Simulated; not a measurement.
# Ni4Pr3Ca2, a composed functional: a self-consistent calculation at fixed positions

Program: an electronic-structure code (development build), plane waves with its own PAW datasets. The cell is disordered. It was generated, and needn't be a real material.

## Input

Lengths are in Å, energies in eV and positions fractional. Keys for the starting density, mixing and convergence are left out.

```yaml
crystal:
  lattice:
    - [4.986738, 0.839488, -0.943021]
    - [0.072416, 6.323046, 0.218663]
    - [-1.089188, 0.395403, 6.380642]
  atoms:
    - { symbol: Ni, position: [0.329003, 0.417088, 0.453668] }
    - { symbol: Ni, position: [0.394822, 0.620552, 0.16406] }
    - { symbol: Pr, position: [0.836914, 0.273017, 0.402014] }
    - { symbol: Pr, position: [0.851058, 0.371866, 0.91221] }
    - { symbol: Ca, position: [0.864862, 0.820913, 0.103378] }
    - { symbol: Ca, position: [0.288449, 0.887703, 0.795729] }
    - { symbol: Pr, position: [0.375653, 0.993754, 0.353865] }
    - { symbol: Ni, position: [0.27613, 0.475923, 0.78614] }
    - { symbol: Ni, position: [0.831739, 0.660918, 0.552836] }
kpoints:
  mp_grid: { grid: [4, 3, 3], shift: [0.5, 0.5, 0.0] }
magnetization:
  spin_polarized: false
scf:
  occupations: { method: fermi_dirac }
  lower_state_search: standard
hamiltonian:
  pseudopotentials: { kind: paw }
  xc: { exchange: r2scan, correlation: pbe }
basis:
  ecutwfc: 500
```

## Result

- Free energy: -47858.7978 eV per cell, -5317.6442 eV per atom (its zero depends on the PAW datasets)
- Energy extrapolated to zero smearing: -47858.3618 eV per cell
- Valence electrons: 131
- k-points at the start of the run: 18
- Spin: not polarised

Electrons near each atom are the smooth valence density's integral over a sphere (radii in Å: Ni 1.38, Pr 1.40, Ca 1.40). The spheres may overlap, only waves up to 11 Å⁻¹ are summed, and the values aren't ionic charges.

| Atom | Electrons |
|---|---|
| Ni 1 | 17.69 |
| Ni 2 | 17.71 |
| Pr 3 | 10.64 |
| Pr 4 | 10.53 |
| Ca 5 | 8.61 |
| Ca 6 | 8.64 |
| Pr 7 | 10.64 |
| Ni 8 | 17.71 |
| Ni 9 | 17.60 |

Long-wave Fourier components of the smooth valence density, as its integral over the cell times exp(-iG·r), in electrons:

| h k l | d, Å | Re | Im |
|---|---|---|---|
| 0 1 0 | 6.157 | -40.5 | 10.6 |
| 0 0 1 | 6.035 | -16.4 | -3.20 |
| 1 0 0 | 4.740 | -8.20 | -18.9 |
| 0 1 1 | 4.703 | 9.40 | -2.02 |
| 1 0 -1 | 4.607 | -3.74 | -15.6 |
| 1 1 0 | 4.212 | 2.31 | 9.88 |
| 0 1 -1 | 4.001 | 3.65 | 16.7 |
| 1 1 -1 | 3.846 | 26.0 | 4.66 |
| 1 -1 -1 | 3.549 | -16.8 | 16.2 |
| 1 -1 0 | 3.422 | 9.49 | 14.9 |
| 1 0 1 | 3.214 | 3.20 | 8.21 |
| 1 1 1 | 3.162 | 14.3 | -18.1 |
| 1 0 -2 | 3.092 | -2.26 | 27.7 |
| 0 2 0 | 3.078 | 12.0 | 7.62 |

This state isn't known to be the ground state.
